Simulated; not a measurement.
# In4S8Zn2, a composed functional: a self-consistent calculation at fixed positions

Program: an electronic-structure code (development build), plane waves with its own PAW datasets. The cell is strained, with displaced atoms. It was generated, and needn't be a real material.

## Input

Lengths are in Å, energies in eV and positions fractional. Keys for the starting density, mixing and convergence are left out.

```yaml
crystal:
  lattice:
    - [3.943019, 0.071998, 0.06316]
    - [-1.909157, 3.205977, 0.025206]
    - [0.40488, 0.420333, 25.12675]
  atoms:
    - { symbol: In, position: [0.981901, 0.014726, 0.251194] }
    - { symbol: In, position: [0.973576, 0.988743, 0.745321] }
    - { symbol: S, position: [0.311076, 0.705692, 0.19997] }
    - { symbol: S, position: [0.674307, 0.327789, 0.80148] }
    - { symbol: Zn, position: [0.296563, 0.643353, 0.596476] }
    - { symbol: Zn, position: [0.673715, 0.353833, 0.407182] }
    - { symbol: S, position: [0.348569, 0.669036, 0.935362] }
    - { symbol: S, position: [0.670567, 0.353582, 0.063048] }
    - { symbol: In, position: [0.307283, 0.649957, 0.09303] }
    - { symbol: In, position: [0.69688, 0.3582, 0.909646] }
    - { symbol: S, position: [0.316601, 0.652461, 0.690686] }
    - { symbol: S, position: [0.667917, 0.306085, 0.306601] }
    - { symbol: S, position: [0.340821, 0.67046, 0.436865] }
    - { symbol: S, position: [0.656723, 0.36742, 0.559612] }
kpoints:
  mp_grid: { grid: [5, 6, 1], shift: [0.0, 0.5, 0.0] }
magnetization:
  spin_polarized: false
scf:
  occupations: { method: fermi_dirac }
  lower_state_search: "off"
hamiltonian:
  pseudopotentials: { kind: paw }
  xc: { exchange: { rpw86: 0.54, rpbe: 0.46 }, correlation: pbesol }
basis:
  ecutwfc: 420
```

## Result

- Free energy: -36551.6588 eV per cell, -2610.8328 eV per atom (its zero depends on the PAW datasets)
- Energy extrapolated to zero smearing: -36551.5843 eV per cell
- Valence electrons: 124
- k-points at the start of the run: 15
- Spin: not polarised

Electrons near each atom are the smooth valence density's integral over a sphere (radii in Å: In 1.40, S 1.32, Zn 1.40). The spheres may overlap, only waves up to 11 Å⁻¹ are summed, and the values aren't ionic charges.

| Atom | Electrons |
|---|---|
| In 1 | 11.53 |
| In 2 | 11.47 |
| S 3 | 5.40 |
| S 4 | 5.37 |
| Zn 5 | 11.30 |
| Zn 6 | 11.33 |
| S 7 | 5.64 |
| S 8 | 5.58 |
| In 9 | 11.72 |
| In 10 | 11.77 |
| S 11 | 5.39 |
| S 12 | 5.37 |
| S 13 | 5.30 |
| S 14 | 5.24 |

Long-wave Fourier components of the smooth valence density, as its integral over the cell times exp(-iG·r), in electrons:

| h k l | d, Å | Re | Im |
|---|---|---|---|
| 0 0 1 | 25.106 | 0.69 | -0.08 |
| 0 0 2 | 12.553 | -7.66 | -0.70 |
| 0 0 3 | 8.369 | 2.59 | 0.25 |
| 0 0 4 | 6.277 | -4.27 | 2.11 |
| 0 0 5 | 5.021 | -1.75 | -0.94 |
| 0 0 6 | 4.184 | -58.1 | 0.56 |
| 0 0 7 | 3.587 | -0.90 | 0.69 |
| 1 0 0 | 3.422 | -8.52 | 1.66 |
| 1 0 1 | 3.411 | 1.00 | 1.59 |
| 1 0 -1 | 3.371 | 0.50 | 0.01 |
| 1 0 2 | 3.340 | -50.3 | -3.59 |
| 1 -1 0 | 3.312 | -14.3 | 0.94 |
| 1 -1 1 | 3.288 | -1.51 | 1.21 |
| 1 -1 -1 | 3.280 | -0.09 | -0.40 |

This state isn't known to be the ground state.
